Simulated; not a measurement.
# Se4Cr2Ni, r2SCAN: a self-consistent calculation at fixed positions

Program: an electronic-structure code (development build), plane waves with its own PAW datasets. The cell is a known structure type with other elements put in, at an estimated volume. It was generated, and needn't be a real material.

## Input

Lengths are in Å, energies in eV and positions fractional. Keys for the starting density, mixing and convergence are left out.

```yaml
crystal:
  lattice:
    - [0.0, 3.580833, 0.0]
    - [6.043777, -1.790416, 0.0]
    - [2.928234, 0.0, -5.4247]
  atoms:
    - { symbol: Se, position: [0.118, 0.236, 0.545] }
    - { symbol: Se, position: [0.882, 0.764, 0.455] }
    - { symbol: Se, position: [0.634, 0.268, 0.019] }
    - { symbol: Se, position: [0.366, 0.732, 0.981] }
    - { symbol: Cr, position: [0.734, 0.468, 0.288] }
    - { symbol: Cr, position: [0.266, 0.532, 0.712] }
    - { symbol: Ni, position: [0.0, 0.0, 0.0] }
kpoints:
  mp_grid: { grid: [5, 4, 4], shift: [0.5, 0.0, 0.5] }
magnetization:
  spin_polarized: true
  magnetic_field: 8.22
scf:
  occupations: { method: fermi_dirac }
hamiltonian:
  pseudopotentials: { kind: paw }
  xc: r2scan
basis:
  ecutwfc: 500
```

## Result

- Free energy: -34527.4387 eV per cell, -4932.4912 eV per atom (its zero depends on the PAW datasets)
- Energy extrapolated to zero smearing: -34527.4074 eV per cell
- Valence electrons: 110
- k-points at the start of the run: 40
- Spin: collinear
- Total spin moment of the cell: about 4.3 μB

Electrons near each atom are the smooth valence density's integral over a sphere (radii in Å: Se 1.40, Cr 1.40, Ni 1.38). The spheres may overlap, only waves up to 11 Å⁻¹ are summed, and the values aren't ionic charges. The spin moments are the program's own, from other spheres that don't overlap.

| Atom | Electrons | Spin moment, μB |
|---|---|---|
| Se 1 | 15.36 | -0.12 |
| Se 2 | 15.36 | -0.12 |
| Se 3 | 15.31 | -0.12 |
| Se 4 | 15.31 | -0.12 |
| Cr 5 | 13.61 | 2.64 |
| Cr 6 | 13.61 | 2.64 |
| Ni 7 | 17.75 | -1.02 |

Long-wave Fourier components of the smooth valence density, as its integral over the cell times exp(-iG·r), in electrons:

| h k l | d, Å | Re | Im |
|---|---|---|---|
| 0 0 1 | 5.425 | 11.4 | 0.00 |
| 0 1 0 | 5.318 | -8.07 | 0.00 |
| 0 1 1 | 5.241 | 16.1 | 0.00 |
| 1 0 0 | 3.394 | 14.0 | 0.00 |
| 1 -1 0 | 3.394 | 13.9 | 0.00 |
| 0 1 -1 | 3.127 | 14.1 | 0.00 |
| 1 0 1 | 3.096 | 8.43 | 0.00 |
| 1 -1 -1 | 3.096 | 8.43 | 0.00 |
| 0 1 2 | 3.080 | 14.2 | 0.00 |
| 0 2 1 | 3.021 | 17.8 | 0.00 |
| 0 0 2 | 2.712 | 34.4 | 0.00 |
| 1 -1 1 | 2.699 | -36.9 | 0.00 |
| 1 0 -1 | 2.699 | -36.9 | 0.00 |
| 0 2 0 | 2.659 | -10.6 | 0.00 |

This state isn't known to be the ground state.
